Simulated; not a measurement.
# Be9O9, PBE +U: a self-consistent calculation at fixed positions

Program: an electronic-structure code (development build), plane waves with its own PAW datasets. The cell is a slab in vacuum. It was generated, and needn't be a real material.

## Input

Lengths are in Å, energies in eV and positions fractional. Keys for the starting density, mixing and convergence are left out.

```yaml
crystal:
  lattice:
    - [8.07062961, 0.0, 0.0]
    - [-4.03531481, 6.98937027, 0.0]
    - [0.0, 0.0, 12.0]
  atoms:
    - { symbol: Be, position: [0.01081208, 0.00540604, 0.5] }
    - { symbol: Be, position: [0.0, 0.333333333, 0.5] }
    - { symbol: Be, position: [0.0, 0.666666667, 0.5] }
    - { symbol: Be, position: [0.333333333, 0.0, 0.5] }
    - { symbol: Be, position: [0.333333333, 0.333333333, 0.5] }
    - { symbol: Be, position: [0.333333333, 0.666666667, 0.5] }
    - { symbol: Be, position: [0.661260627, 0.00540604, 0.5] }
    - { symbol: Be, position: [0.666666667, 0.333333333, 0.5] }
    - { symbol: Be, position: [0.661260627, 0.655854587, 0.5] }
    - { symbol: O, position: [0.111111111, 0.222222222, 0.5] }
    - { symbol: O, position: [0.111111111, 0.555555556, 0.5] }
    - { symbol: O, position: [0.111111111, 0.888888889, 0.5] }
    - { symbol: O, position: [0.444444444, 0.222222222, 0.5] }
    - { symbol: O, position: [0.444444444, 0.555555556, 0.5] }
    - { symbol: O, position: [0.444444444, 0.888888889, 0.5] }
    - { symbol: O, position: [0.777777778, 0.222222222, 0.5] }
    - { symbol: O, position: [0.777777778, 0.555555556, 0.5] }
    - { symbol: O, position: [0.777777778, 0.888888889, 0.5], spin: 1.0 }
kpoints:
  mp_grid: { grid: [3, 3, 1], shift: [0.0, 0.0, 0.0] }
magnetization:
  spin_polarized: true
scf:
  occupations: { method: gaussian, width: 0.0293 }
hamiltonian:
  pseudopotentials: { kind: paw }
  xc: pbe
  hubbard:
    projectors: all-electron-ortho-atomic
    sites: [{ species: O, l: p, u_eff: 6.95 }]
basis:
  ecutwfc: 420
total_charge: 1
```

## Result

- Free energy: -5950.0210 eV per cell, -330.5567 eV per atom (its zero depends on the PAW datasets)
- Energy extrapolated to zero smearing: -5950.0210 eV per cell
- Valence electrons: 71
- k-points at the start of the run: 3
- Spin: collinear
- Total spin moment of the cell: about 1.0 μB

Electrons near each atom are the smooth valence density's integral over a sphere (radii in Å: Be 1.31, O 0.95). The spheres may overlap, only waves up to 11 Å⁻¹ are summed, and the values aren't ionic charges. The spin moments are the program's own, from other spheres that don't overlap.

| Atom | Electrons | Spin moment, μB |
|---|---|---|
| Be 1 | 4.54 | 0.00 |
| Be 2 | 4.53 | 0.00 |
| Be 3 | 4.53 | 0.00 |
| Be 4 | 4.52 | 0.00 |
| Be 5 | 4.52 | 0.00 |
| Be 6 | 4.53 | 0.00 |
| Be 7 | 4.54 | 0.00 |
| Be 8 | 4.52 | 0.00 |
| Be 9 | 4.54 | 0.00 |
| O 10 | 5.99 | 0.00 |
| O 11 | 5.98 | 0.00 |
| O 12 | 5.99 | 0.00 |
| O 13 | 5.98 | 0.00 |
| O 14 | 5.99 | 0.00 |
| O 15 | 5.99 | 0.00 |
| O 16 | 5.99 | 0.00 |
| O 17 | 5.99 | 0.00 |
| O 18 | 5.60 | 0.67 |

Long-wave Fourier components of the smooth valence density, as its integral over the cell times exp(-iG·r), in electrons:

| h k l | d, Å | Re | Im |
|---|---|---|---|
| 0 0 1 | 12.000 | -69.0 | 0.00 |
| 0 1 0 | 6.989 | -0.45 | -0.45 |
| 1 0 0 | 6.989 | -0.16 | -0.62 |
| 1 -1 0 | 6.989 | -0.45 | -0.45 |
| 0 1 1 | 6.040 | 0.41 | 0.41 |
| 0 1 -1 | 6.040 | 0.41 | 0.41 |
| 1 0 1 | 6.040 | 0.15 | 0.56 |
| 1 0 -1 | 6.040 | 0.15 | 0.56 |
| 1 -1 1 | 6.040 | 0.41 | 0.41 |
| 1 -1 -1 | 6.040 | 0.41 | 0.41 |
| 0 0 2 | 6.000 | 63.3 | 0.00 |
| 0 1 2 | 4.553 | -0.31 | -0.31 |
| 0 1 -2 | 4.553 | -0.31 | -0.31 |
| 1 0 2 | 4.553 | -0.12 | -0.42 |

This state isn't known to be the ground state.
